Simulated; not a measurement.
# Mg2Na2Sb2, PBE: a self-consistent calculation at fixed positions

Program: an electronic-structure code (development build), plane waves with its own PAW datasets. The cell matches entry 9008323 of the Crystallography Open Database, at 0.984 times its volume per atom.

## Input

Lengths are in Å, energies in eV and positions fractional. Keys for the starting density, mixing and convergence are left out.

```yaml
crystal:
  lattice:
    - [4.628004, 0.0, 0.0]
    - [0.0, 4.628004, 0.0]
    - [0.0, 0.0, 7.598958]
  atoms:
    - { symbol: Mg, position: [0.0, 0.0, 0.0] }
    - { symbol: Mg, position: [0.5, 0.5, 0.0] }
    - { symbol: Na, position: [0.5, 0.0, 0.63839] }
    - { symbol: Na, position: [0.0, 0.5, 0.36161] }
    - { symbol: Sb, position: [0.5, 0.0, 0.22429] }
    - { symbol: Sb, position: [0.0, 0.5, 0.77571] }
kpoints:
  mp_grid: { grid: [4, 4, 3], shift: [0.5, 0.5, 0.5] }
magnetization:
  spin_polarized: false
scf:
  occupations: { method: cold, width: 0.105 }
  lower_state_search: "off"
hamiltonian:
  pseudopotentials: { kind: paw }
  xc: pbe
basis:
  ecutwfc: 420
```

## Result

- Free energy: -19792.6112 eV per cell, -3298.7685 eV per atom (its zero depends on the PAW datasets)
- Energy extrapolated to zero smearing: -19792.6112 eV per cell
- Valence electrons: 68
- k-points at the start of the run: 6
- Spin: not polarised

Electrons near each atom are the smooth valence density's integral over a sphere (radii in Å: Mg 1.40, Na 1.40, Sb 1.40). The spheres may overlap, only waves up to 11 Å⁻¹ are summed, and the values aren't ionic charges.

| Atom | Electrons |
|---|---|
| Mg 1 | 8.95 |
| Mg 2 | 8.95 |
| Na 3 | 8.21 |
| Na 4 | 8.21 |
| Sb 5 | 13.23 |
| Sb 6 | 13.23 |

Long-wave Fourier components of the smooth valence density, as its integral over the cell times exp(-iG·r), in electrons:

| h k l | d, Å | Re | Im |
|---|---|---|---|
| 0 0 1 | 7.599 | 12.1 | 0.00 |
| 0 1 1 | 3.953 | 0.00 | -10.4 |
| 0 1 -1 | 3.953 | 0.00 | 10.4 |
| 1 0 1 | 3.953 | 0.00 | 10.4 |
| 1 0 -1 | 3.953 | 0.00 | -10.4 |
| 0 0 2 | 3.800 | -7.04 | 0.00 |
| 1 1 0 | 3.272 | -18.1 | 0.00 |
| 1 -1 0 | 3.272 | -18.1 | 0.00 |
| 1 1 1 | 3.006 | 19.9 | 0.00 |
| 1 1 -1 | 3.006 | 19.9 | 0.00 |
| 1 -1 1 | 3.006 | 19.9 | 0.00 |
| 1 -1 -1 | 3.006 | 19.9 | 0.00 |
| 0 1 2 | 2.937 | 0.00 | -18.6 |
| 0 1 -2 | 2.937 | 0.00 | 18.6 |

This state isn't known to be the ground state.
